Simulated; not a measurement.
# Ag2InLa, PBE: a self-consistent calculation at fixed positions

Program: an electronic-structure code (development build), plane waves with its own PAW datasets. The cell is strained, with displaced atoms. It was generated, and needn't be a real material.

## Input

Lengths are in Å, energies in eV and positions fractional. Keys for the starting density, mixing and convergence are left out.

```yaml
crystal:
  lattice:
    - [0.047126, 3.505232, 3.502217]
    - [3.515976, 0.040187, 3.509157]
    - [3.579326, 3.575522, -0.023164]
  atoms:
    - { symbol: Ag, position: [0.230355, 0.283281, 0.284338] }
    - { symbol: Ag, position: [0.849767, 0.73805, 0.647226] }
    - { symbol: In, position: [0.026716, 0.978939, 0.028138] }
    - { symbol: La, position: [0.503961, 0.501785, 0.523981] }
kpoints:
  mp_grid: { grid: [5, 5, 4], shift: [0.5, 0.0, 0.0] }
magnetization:
  spin_polarized: false
scf:
  occupations: { method: gaussian, width: 0.2645 }
  lower_state_search: "off"
hamiltonian:
  pseudopotentials: { kind: paw }
  xc: pbe
basis:
  ecutwfc: 420
```

## Result

- Free energy: -27029.5256 eV per cell, -6757.3814 eV per atom (its zero depends on the PAW datasets)
- Energy extrapolated to zero smearing: -27029.4960 eV per cell
- Valence electrons: 62
- k-points at the start of the run: 51
- Spin: not polarised

Electrons near each atom are the smooth valence density's integral over a sphere (radii in Å: Ag 1.40, In 1.40, La 1.40). The spheres may overlap, only waves up to 11 Å⁻¹ are summed, and the values aren't ionic charges.

| Atom | Electrons |
|---|---|
| Ag 1 | 18.19 |
| Ag 2 | 18.29 |
| In 3 | 11.56 |
| La 4 | 8.36 |

Long-wave Fourier components of the smooth valence density, as the integral over the cell of the density times exp(-iG·r), in electrons:

| h k l | d, Å | Re | Im |
|---|---|---|---|
| 0 0 1 | 4.125 | -9.08 | -3.45 |
| 1 1 1 | 4.089 | 9.13 | -1.46 |
| 0 1 0 | 4.028 | -0.94 | 1.57 |
| 1 0 0 | 4.017 | 13.9 | -4.17 |
| 0 1 1 | 3.523 | -9.64 | -4.68 |
| 1 0 1 | 3.519 | -14.8 | -2.76 |
| 1 1 0 | 3.517 | -12.2 | 8.05 |
| 1 1 2 | 2.530 | 26.1 | -1.36 |
| 0 1 -1 | 2.498 | 28.5 | -3.49 |
| 1 0 -1 | 2.494 | 22.2 | -6.32 |
| 1 2 1 | 2.483 | 28.8 | -4.46 |
| 2 1 1 | 2.477 | 28.1 | -10.2 |
| 1 -1 0 | 2.451 | 26.5 | -5.23 |
| 0 1 2 | 2.147 | 17.7 | 4.92 |

This state isn't known to be the ground state.
